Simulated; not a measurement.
# Zn2Fe2S6, LDA: a self-consistent calculation at fixed positions

Program: an electronic-structure code (development build), plane waves with its own PAW datasets. The cell is a known structure type with other elements put in, at an estimated volume. It was generated, and needn't be a real material.

## Input

Lengths are in Å, energies in eV and positions fractional. Keys for the starting density, mixing and convergence are left out.

```yaml
crystal:
  lattice:
    - [3.643813, 0.0, 0.0]
    - [1.821907, -5.56246, 0.0]
    - [0.0, 0.0, -8.351235]
  atoms:
    - { symbol: Zn, position: [0.75591, 0.48818, 0.75] }
    - { symbol: Zn, position: [0.24409, 0.51182, 0.25] }
    - { symbol: Fe, position: [0.0, 0.0, 0.0] }
    - { symbol: Fe, position: [0.0, 0.0, 0.5] }
    - { symbol: S, position: [0.35875, 0.2825, 0.94321] }
    - { symbol: S, position: [0.64125, 0.7175, 0.44321] }
    - { symbol: S, position: [0.64125, 0.7175, 0.05679] }
    - { symbol: S, position: [0.35875, 0.2825, 0.55679] }
    - { symbol: S, position: [0.08305, 0.8339, 0.75] }
    - { symbol: S, position: [0.91695, 0.1661, 0.25] }
kpoints:
  mp_grid: { grid: [5, 3, 2], shift: [0.5, 0.5, 0.5] }
magnetization:
  spin_polarized: false
scf:
  occupations: { method: gaussian, width: 0.0174 }
  lower_state_search: "off"
hamiltonian:
  pseudopotentials: { kind: paw }
  xc: lda
basis:
  ecutwfc: 420
```

## Result

- Free energy: -20550.3725 eV per cell, -2055.0373 eV per atom (its zero depends on the PAW datasets)
- Energy extrapolated to zero smearing: -20550.3710 eV per cell
- Valence electrons: 92
- k-points at the start of the run: 8
- Spin: not polarised

Electrons near each atom are the smooth valence density's integral over a sphere (radii in Å: Zn 1.40, Fe 1.40, S 1.32). The spheres may overlap, only waves up to 11 Å⁻¹ are summed, and the values aren't ionic charges.

| Atom | Electrons |
|---|---|
| Zn 1 | 10.99 |
| Zn 2 | 10.99 |
| Fe 3 | 15.80 |
| Fe 4 | 15.80 |
| S 5 | 5.14 |
| S 6 | 5.14 |
| S 7 | 5.14 |
| S 8 | 5.14 |
| S 9 | 5.26 |
| S 10 | 5.26 |

Long-wave Fourier components of the smooth valence density, as its integral over the cell times exp(-iG·r), in electrons:

| h k l | d, Å | Re | Im |
|---|---|---|---|
| 0 1 0 | 5.562 | 8.49 | 0.00 |
| 0 1 1 | 4.630 | -0.07 | 0.00 |
| 0 1 -1 | 4.630 | 0.07 | 0.00 |
| 0 0 2 | 4.176 | 11.0 | 0.00 |
| 1 0 0 | 3.463 | 22.6 | 0.00 |
| 1 1 0 | 3.463 | 22.6 | 0.00 |
| 0 1 2 | 3.339 | 36.8 | 0.00 |
| 0 1 -2 | 3.339 | 36.8 | 0.00 |
| 1 0 1 | 3.199 | -11.3 | 0.00 |
| 1 0 -1 | 3.199 | 11.3 | 0.00 |
| 1 1 1 | 3.199 | 11.3 | 0.00 |
| 1 1 -1 | 3.199 | -11.3 | 0.00 |
| 0 2 0 | 2.781 | 27.4 | 0.00 |
| 1 0 2 | 2.666 | 13.2 | 0.00 |

This state isn't known to be the ground state.
